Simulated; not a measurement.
# SnF2N2H4, HSE06: a self-consistent calculation at fixed positions

Program: an electronic-structure code (development build), plane waves with its own PAW datasets. The cell is strained, with displaced atoms. It was generated, and needn't be a real material.

## Input

Lengths are in Å, energies in eV and positions fractional. Keys for the starting density, mixing and convergence are left out.

```yaml
crystal:
  lattice:
    - [-0.001331, 3.31885, 0.000404]
    - [5.459649, -1.661615, 8.6e-05]
    - [1.393607, -0.001163, -4.95423]
  atoms:
    - { symbol: Sn, position: [0.978006, 0.988464, 0.008078] }
    - { symbol: F, position: [0.904307, 0.771919, 0.747586] }
    - { symbol: F, position: [0.131517, 0.238886, 0.223063] }
    - { symbol: "N", position: [0.623066, 0.198818, 0.779891] }
    - { symbol: "N", position: [0.412005, 0.816217, 0.230104] }
    - { symbol: H, position: [0.598946, 0.201878, 0.569576] }
    - { symbol: H, position: [0.394523, 0.779785, 0.44641] }
    - { symbol: H, position: [0.707782, 0.393407, 0.768219] }
    - { symbol: H, position: [0.263736, 0.583147, 0.220685] }
kpoints:
  mp_grid: { grid: [4, 2, 3], shift: [0, 0, 0] }
magnetization:
  spin_polarized: false
scf:
  occupations: { method: fermi_dirac }
hamiltonian:
  pseudopotentials: { kind: paw }
  xc: hse06
basis:
  ecutwfc: 420
```

## Result

The hybrid ran on the mesh above. Its free energy and density were then corrected to a 6×4×4 mesh, by adding the change that a PBE run showed between the two meshes.

- Free energy: -8477.9765 eV per cell, -941.9974 eV per atom (its zero depends on the PAW datasets)
- Valence electrons: 42
- k-points at the start of the run: 14
- Spin: not polarised

Electrons near each atom are the smooth valence density's integral over a sphere (radii in Å: Sn 1.40, F 0.96, N 1.02, H 0.66). The spheres may overlap, only waves up to 11 Å⁻¹ are summed, and the values aren't ionic charges.

| Atom | Electrons |
|---|---|
| Sn 1 | 12.73 |
| F 2 | 6.75 |
| F 3 | 6.77 |
| N 4 | 5.30 |
| N 5 | 5.16 |
| H 6 | 0.84 |
| H 7 | 0.84 |
| H 8 | 0.90 |
| H 9 | 0.59 |

Long-wave Fourier components of the smooth valence density, as its integral over the cell times exp(-iG·r), in electrons:

| h k l | d, Å | Re | Im |
|---|---|---|---|
| 0 1 0 | 5.255 | 14.9 | 0.46 |
| 0 0 1 | 4.954 | 12.1 | -0.37 |
| 0 1 1 | 4.220 | 6.77 | -1.09 |
| 0 1 -1 | 3.199 | 11.9 | -0.39 |
| 1 -1 0 | 3.166 | 9.11 | 0.28 |
| 1 0 0 | 3.164 | 10.1 | 0.80 |
| 1 -1 -1 | 2.772 | -3.70 | 2.17 |
| 1 0 1 | 2.771 | -4.01 | 1.31 |
| 0 2 1 | 2.635 | 7.92 | 0.10 |
| 0 2 0 | 2.628 | -7.95 | 2.09 |
| 1 -1 1 | 2.574 | 18.3 | -0.10 |
| 1 0 -1 | 2.574 | 18.6 | -0.26 |
| 0 1 2 | 2.519 | 4.47 | -0.42 |
| 0 0 2 | 2.477 | -8.47 | -2.23 |

This state isn't known to be the ground state.
